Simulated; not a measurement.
# Ni2YIn, PBE: a self-consistent calculation at fixed positions

Program: an electronic-structure code (development build), plane waves with its own PAW datasets. The cell is a known structure type with other elements put in, then strained and with its atoms displaced. It was generated, and needn't be a real material.

## Input

Lengths are in Å, energies in eV and positions fractional. Keys for the starting density, mixing and convergence are left out.

```yaml
crystal:
  lattice:
    - [0.003438, 3.119157, 3.133921]
    - [3.138106, -0.003064, 3.140423]
    - [3.144052, 3.131605, -0.009011]
  atoms:
    - { symbol: Ni, position: [0.211212, 0.286575, 0.27741] }
    - { symbol: Ni, position: [0.772557, 0.752491, 0.731417] }
    - { symbol: "Y", position: [0.052454, 0.955924, 0.918829] }
    - { symbol: In, position: [0.527017, 0.41912, 0.520926] }
kpoints:
  mp_grid: { grid: [5, 5, 5], shift: [0.5, 0.0, 0.5] }
magnetization:
  spin_polarized: false
scf:
  occupations: { method: fermi_dirac }
  lower_state_search: "off"
hamiltonian:
  pseudopotentials: { kind: paw }
  xc: pbe
basis:
  ecutwfc: 420
```

## Result

- Free energy: -21125.7223 eV per cell, -5281.4306 eV per atom (its zero depends on the PAW datasets)
- Energy extrapolated to zero smearing: -21125.6796 eV per cell
- Valence electrons: 60
- k-points at the start of the run: 63
- Spin: not polarised

Electrons near each atom are the smooth valence density's integral over a sphere (radii in Å: Ni 1.38, Y 1.40, In 1.40). The spheres may overlap, only waves up to 11 Å⁻¹ are summed, and the values aren't ionic charges.

| Atom | Electrons |
|---|---|
| Ni 1 | 17.92 |
| Ni 2 | 17.86 |
| Y 3 | 9.40 |
| In 4 | 11.88 |

Long-wave Fourier components of the smooth valence density, as its integral over the cell times exp(-iG·r), in electrons:

| h k l | d, Å | Re | Im |
|---|---|---|---|
| 0 0 1 | 3.632 | -7.36 | 4.44 |
| 0 1 0 | 3.623 | -4.58 | -2.12 |
| 1 1 1 | 3.618 | -1.07 | 0.87 |
| 1 0 0 | 3.612 | 3.13 | -0.31 |
| 1 1 0 | 3.142 | -14.7 | 4.34 |
| 0 1 1 | 3.139 | -15.4 | 11.0 |
| 1 0 1 | 3.127 | -14.9 | -1.99 |
| 0 1 -1 | 2.222 | 30.3 | 0.30 |
| 1 0 -1 | 2.221 | 29.1 | -1.07 |
| 1 2 1 | 2.220 | 28.5 | 0.88 |
| 1 1 2 | 2.219 | 29.4 | 0.37 |
| 1 -1 0 | 2.212 | 28.4 | -1.57 |
| 2 1 1 | 2.211 | 31.2 | -0.46 |
| 1 1 -1 | 1.897 | 2.86 | -3.48 |

This state isn't known to be the ground state.
